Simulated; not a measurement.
# Nb3Si6B, HSE06: a self-consistent calculation at fixed positions

Program: an electronic-structure code (development build), plane waves with its own PAW datasets. The cell is a crystal's, with a point defect. It was generated, and needn't be a real material.

## Input

Lengths are in Å, energies in eV and positions fractional. Keys for the starting density, mixing and convergence are left out.

```yaml
crystal:
  lattice:
    - [4.787018, -0.029704, -0.166203]
    - [-2.419234, 4.166735, 0.016717]
    - [-0.227352, -0.104856, 6.561378]
  atoms:
    - { symbol: Nb, position: [0.48679, 0.987926, 0.506211] }
    - { symbol: Nb, position: [0.495408, 0.511098, 0.833799] }
    - { symbol: Nb, position: [0.021378, 0.496853, 0.153227] }
    - { symbol: Si, position: [0.154168, 0.323578, 0.496771] }
    - { symbol: Si, position: [0.835862, 0.1452, 0.854055] }
    - { symbol: Si, position: [0.667452, 0.854174, 0.16388] }
    - { symbol: Si, position: [0.811875, 0.645955, 0.501612] }
    - { symbol: Si, position: [0.151227, 0.839308, 0.83782] }
    - { symbol: Si, position: [0.317118, 0.172158, 0.162871] }
    - { symbol: B, position: [0.544745, 0.03176, 0.002945] }
kpoints:
  mp_grid: { grid: [3, 3, 2], shift: [0, 0, 0] }
magnetization:
  spin_polarized: false
scf:
  occupations: { method: gaussian, width: 0.1708 }
hamiltonian:
  pseudopotentials: { kind: paw }
  xc: hse06
basis:
  ecutwfc: 420
```

## Result

The hybrid ran on the mesh above. Its free energy and density were then corrected to a 5×4×3 mesh, by adding the change that a PBE run showed between the two meshes.

- Free energy: -17634.2799 eV per cell, -1763.4280 eV per atom (its zero depends on the PAW datasets)
- Valence electrons: 66
- k-points at the start of the run: 10
- Spin: not polarised

Electrons near each atom are the smooth valence density's integral over a sphere (radii in Å: Nb 1.40, Si 1.40, B 1.15). The spheres may overlap, only waves up to 11 Å⁻¹ are summed, and the values aren't ionic charges.

| Atom | Electrons |
|---|---|
| Nb 1 | 11.61 |
| Nb 2 | 11.69 |
| Nb 3 | 11.78 |
| Si 4 | 3.65 |
| Si 5 | 4.54 |
| Si 6 | 4.44 |
| Si 7 | 3.56 |
| Si 8 | 4.06 |
| Si 9 | 3.99 |
| B 10 | 4.23 |

Long-wave Fourier components of the smooth valence density, as its integral over the cell times exp(-iG·r), in electrons:

| h k l | d, Å | Re | Im |
|---|---|---|---|
| 0 0 1 | 6.547 | 3.87 | 0.66 |
| 1 -1 0 | 4.166 | -8.60 | 2.81 |
| 0 1 0 | 4.150 | -4.55 | 0.43 |
| 1 0 0 | 4.116 | -8.74 | -1.42 |
| 1 0 -1 | 3.611 | 6.38 | 11.7 |
| 1 -1 -1 | 3.588 | 3.63 | -9.28 |
| 0 1 -1 | 3.558 | -10.3 | -0.75 |
| 0 1 1 | 3.454 | -12.0 | -0.80 |
| 1 -1 1 | 3.446 | 4.82 | 12.2 |
| 1 0 1 | 3.371 | 4.63 | -10.2 |
| 0 0 2 | 3.273 | 3.34 | -1.05 |
| 1 0 -2 | 2.663 | -4.84 | 9.22 |
| 1 -1 -2 | 2.631 | -7.74 | -10.2 |
| 0 1 -2 | 2.612 | 10.8 | -0.17 |

This state isn't known to be the ground state.
